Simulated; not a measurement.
# O6H6Gd2Hg, r2SCAN: a self-consistent calculation at fixed positions

Program: an electronic-structure code (development build), plane waves with its own PAW datasets. The cell is a crystal's, with a point defect. It was generated, and needn't be a real material.

## Input

Lengths are in Å, energies in eV and positions fractional. Keys for the starting density, mixing and convergence are left out.

```yaml
crystal:
  lattice:
    - [3.333701, 5.768475, 0.026666]
    - [-3.32725, 5.76475, 0.016449]
    - [0.005862, 0.014281, 3.827401]
  atoms:
    - { symbol: O, position: [0.396382, 0.918283, 0.254695] }
    - { symbol: O, position: [0.115387, 0.284559, 0.737865] }
    - { symbol: O, position: [0.690768, 0.405853, 0.26137] }
    - { symbol: O, position: [0.608016, 0.083904, 0.786375] }
    - { symbol: O, position: [0.920102, 0.6912, 0.235064] }
    - { symbol: O, position: [0.309154, 0.614142, 0.716544] }
    - { symbol: H, position: [0.272708, 0.860356, 0.278206] }
    - { symbol: H, position: [0.152121, 0.101279, 0.729906] }
    - { symbol: H, position: [0.865691, 0.252439, 0.237485] }
    - { symbol: H, position: [0.763827, 0.116494, 0.761414] }
    - { symbol: H, position: [0.851593, 0.881883, 0.253416] }
    - { symbol: H, position: [0.115168, 0.73057, 0.751074] }
    - { symbol: Gd, position: [0.361732, 0.323439, 0.244849] }
    - { symbol: Gd, position: [0.678841, 0.648912, 0.744422] }
    - { symbol: Hg, position: [0.070261, 0.901067, 0.06652] }
kpoints:
  mp_grid: { grid: [3, 3, 5], shift: [0.5, 0.0, 0.0] }
magnetization:
  spin_polarized: false
scf:
  occupations: { method: gaussian, width: 0.0578 }
  lower_state_search: standard
hamiltonian:
  pseudopotentials: { kind: paw }
  xc: r2scan
basis:
  ecutwfc: 500
```

## Result

- Free energy: -36013.3280 eV per cell, -2400.8885 eV per atom (its zero depends on the PAW datasets)
- Energy extrapolated to zero smearing: -36013.3093 eV per cell
- Valence electrons: 98
- k-points at the start of the run: 23
- Spin: not polarised

Electrons near each atom are the smooth valence density's integral over a sphere (radii in Å: O 0.95, H 0.66, Gd 1.40, Hg 1.40). The spheres may overlap, only waves up to 11 Å⁻¹ are summed, and the values aren't ionic charges.

| Atom | Electrons |
|---|---|
| O 1 | 5.75 |
| O 2 | 5.69 |
| O 3 | 5.75 |
| O 4 | 5.68 |
| O 5 | 5.75 |
| O 6 | 5.74 |
| H 7 | 1.07 |
| H 8 | 0.78 |
| H 9 | 0.79 |
| H 10 | 0.71 |
| H 11 | 0.86 |
| H 12 | 0.89 |
| Gd 13 | 15.61 |
| Gd 14 | 15.59 |
| Hg 15 | 19.27 |

Long-wave Fourier components of the smooth valence density, as its integral over the cell times exp(-iG·r), in electrons:

| h k l | d, Å | Re | Im |
|---|---|---|---|
| 1 0 0 | 5.771 | -2.29 | -6.14 |
| 1 1 0 | 5.766 | 2.57 | 3.39 |
| 0 1 0 | 5.765 | -1.62 | 8.95 |
| 0 0 1 | 3.827 | 13.0 | -6.21 |
| 2 1 0 | 3.331 | 24.1 | -5.54 |
| 1 -1 0 | 3.330 | 19.1 | -17.2 |
| 1 2 0 | 3.328 | 19.8 | 11.6 |
| 1 1 1 | 3.200 | 23.0 | -1.62 |
| 1 0 1 | 3.199 | -1.06 | -6.36 |
| 0 1 1 | 3.190 | 4.21 | 0.96 |
| 0 1 -1 | 3.187 | 18.7 | 10.8 |
| 1 0 -1 | 3.180 | 22.3 | -1.00 |
| 1 1 -1 | 3.178 | -2.24 | 10.2 |
| 2 0 0 | 2.885 | -3.20 | -7.75 |

This state isn't known to be the ground state.
